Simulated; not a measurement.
# Si2Se2Hf2, Hartree-Fock: a self-consistent calculation at fixed positions

Program: an electronic-structure code (development build), plane waves with its own PAW datasets. The cell is a known structure type with other elements put in, at an estimated volume. It was generated, and needn't be a real material.

## Input

Lengths are in Å, energies in eV and positions fractional. Keys for the starting density, mixing and convergence are left out.

```yaml
crystal:
  lattice:
    - [3.599455, 0.0, 0.0]
    - [0.0, 3.599455, 0.0]
    - [0.0, 0.0, 8.180579]
  atoms:
    - { symbol: Si, position: [0.0, 0.0, 0.0] }
    - { symbol: Si, position: [0.5, 0.5, 0.0] }
    - { symbol: Se, position: [0.0, 0.5, 0.615] }
    - { symbol: Se, position: [0.5, 0.0, 0.385] }
    - { symbol: Hf, position: [0.0, 0.5, 0.269] }
    - { symbol: Hf, position: [0.5, 0.0, 0.731] }
kpoints:
  mp_grid: { grid: [3, 3, 1], shift: [0, 0, 0] }
magnetization:
  spin_polarized: false
scf:
  occupations: { method: fermi_dirac }
hamiltonian:
  pseudopotentials: { kind: paw }
  xc: hf
basis:
  ecutwfc: 420
```

## Result

The hybrid ran on the mesh above. Its free energy and density were then corrected to a 5×5×3 mesh, by adding the change that a PBE run showed between the two meshes.

- Free energy: -43304.8948 eV per cell, -7217.4825 eV per atom (its zero depends on the PAW datasets)
- Valence electrons: 92
- k-points at the start of the run: 3
- Spin: not polarised

Electrons near each atom are the smooth valence density's integral over a sphere (radii in Å: Si 1.40, Se 1.40, Hf 1.40). The spheres may overlap, only waves up to 11 Å⁻¹ are summed, and the values aren't ionic charges.

| Atom | Electrons |
|---|---|
| Si 1 | 3.60 |
| Si 2 | 3.60 |
| Se 3 | 15.46 |
| Se 4 | 15.46 |
| Hf 5 | 23.79 |
| Hf 6 | 23.79 |

Long-wave Fourier components of the smooth valence density, as its integral over the cell times exp(-iG·r), in electrons:

| h k l | d, Å | Re | Im |
|---|---|---|---|
| 0 0 1 | 8.181 | -21.5 | 0.00 |
| 0 0 2 | 4.090 | -32.3 | 0.00 |
| 0 1 1 | 3.295 | 0.00 | 21.0 |
| 0 1 -1 | 3.295 | 0.00 | -21.0 |
| 1 0 1 | 3.295 | 0.00 | -21.0 |
| 1 0 -1 | 3.295 | 0.00 | 21.0 |
| 0 0 3 | 2.727 | 24.0 | 0.00 |
| 0 1 2 | 2.702 | 0.00 | 12.7 |
| 0 1 -2 | 2.702 | 0.00 | -12.7 |
| 1 0 2 | 2.702 | 0.00 | -12.7 |
| 1 0 -2 | 2.702 | 0.00 | 12.7 |
| 1 1 0 | 2.545 | -48.7 | 0.00 |
| 1 -1 0 | 2.545 | -48.7 | 0.00 |
| 1 1 1 | 2.430 | 18.5 | 0.00 |

This state isn't known to be the ground state.
